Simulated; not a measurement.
# CBrH3, a composed functional: a self-consistent calculation at fixed positions

Program: an electronic-structure code (development build), plane waves with its own PAW datasets. The system is an isolated atom, molecule or cluster in a periodic box.

## Input

Lengths are in Å, energies in eV and positions fractional. Keys for the starting density, mixing and convergence are left out.

```yaml
crystal:
  lattice:
    - [9.059304, 0.0, 0.0]
    - [0.0, 9.624178, 0.0]
    - [0.0, 0.0, 8.760889]
  atoms:
    - { symbol: C, position: [0.489785784, 0.561437798, 0.518761047] }
    - { symbol: Br, position: [0.394297032, 0.371154496, 0.545902761] }
    - { symbol: H, position: [0.470814424, 0.591114759, 0.407727643] }
    - { symbol: H, position: [0.431677473, 0.628845504, 0.592272357] }
    - { symbol: H, position: [0.605702968, 0.556866059, 0.544171235] }
kpoints:
  mp_grid: { grid: [1, 1, 1], shift: [0, 0, 0] }
magnetization:
  spin_polarized: false
scf:
  occupations: { method: fermi_dirac }
hamiltonian:
  pseudopotentials: { kind: paw }
  xc:
    exchange: pbe
    correlation: pbe
    exx: { coeff: 0.195, omega: 0.236 }
basis:
  ecutwfc: 420
```

## Result

- Free energy: -3083.9043 eV per cell, -616.7809 eV per atom (its zero depends on the PAW datasets)
- Valence electrons: 14
- k-points at the start of the run: 1
- Spin: not polarised

Electrons near each atom are the smooth valence density's integral over a sphere (radii in Å: C 1.06, Br 1.40, H 0.66). The spheres may overlap, only waves up to 11 Å⁻¹ are summed, and the values aren't ionic charges.

| Atom | Electrons |
|---|---|
| C 1 | 4.45 |
| Br 2 | 6.09 |
| H 3 | 0.96 |
| H 4 | 0.92 |
| H 5 | 0.89 |

Long-wave Fourier components of the smooth valence density, as its integral over the cell times exp(-iG·r), in electrons:

| h k l | d, Å | Re | Im |
|---|---|---|---|
| 0 1 0 | 9.624 | -10.3 | -1.88 |
| 1 0 0 | 9.059 | -11.3 | -4.20 |
| 0 0 1 | 8.761 | -12.2 | 2.50 |
| 1 1 0 | 6.597 | 6.03 | 3.44 |
| 1 -1 0 | 6.597 | 10.8 | 1.87 |
| 0 1 1 | 6.479 | 9.91 | -0.18 |
| 0 1 -1 | 6.479 | 8.18 | 3.23 |
| 1 0 1 | 6.298 | 10.9 | 1.68 |
| 1 0 -1 | 6.298 | 8.89 | 5.42 |
| 1 1 1 | 5.270 | -6.58 | -2.16 |
| 1 1 -1 | 5.270 | -4.18 | -3.50 |
| 1 -1 1 | 5.270 | -9.50 | 0.23 |
| 1 -1 -1 | 5.270 | -9.44 | -3.52 |
| 0 2 0 | 4.812 | 2.98 | 0.74 |

This state isn't known to be the ground state.
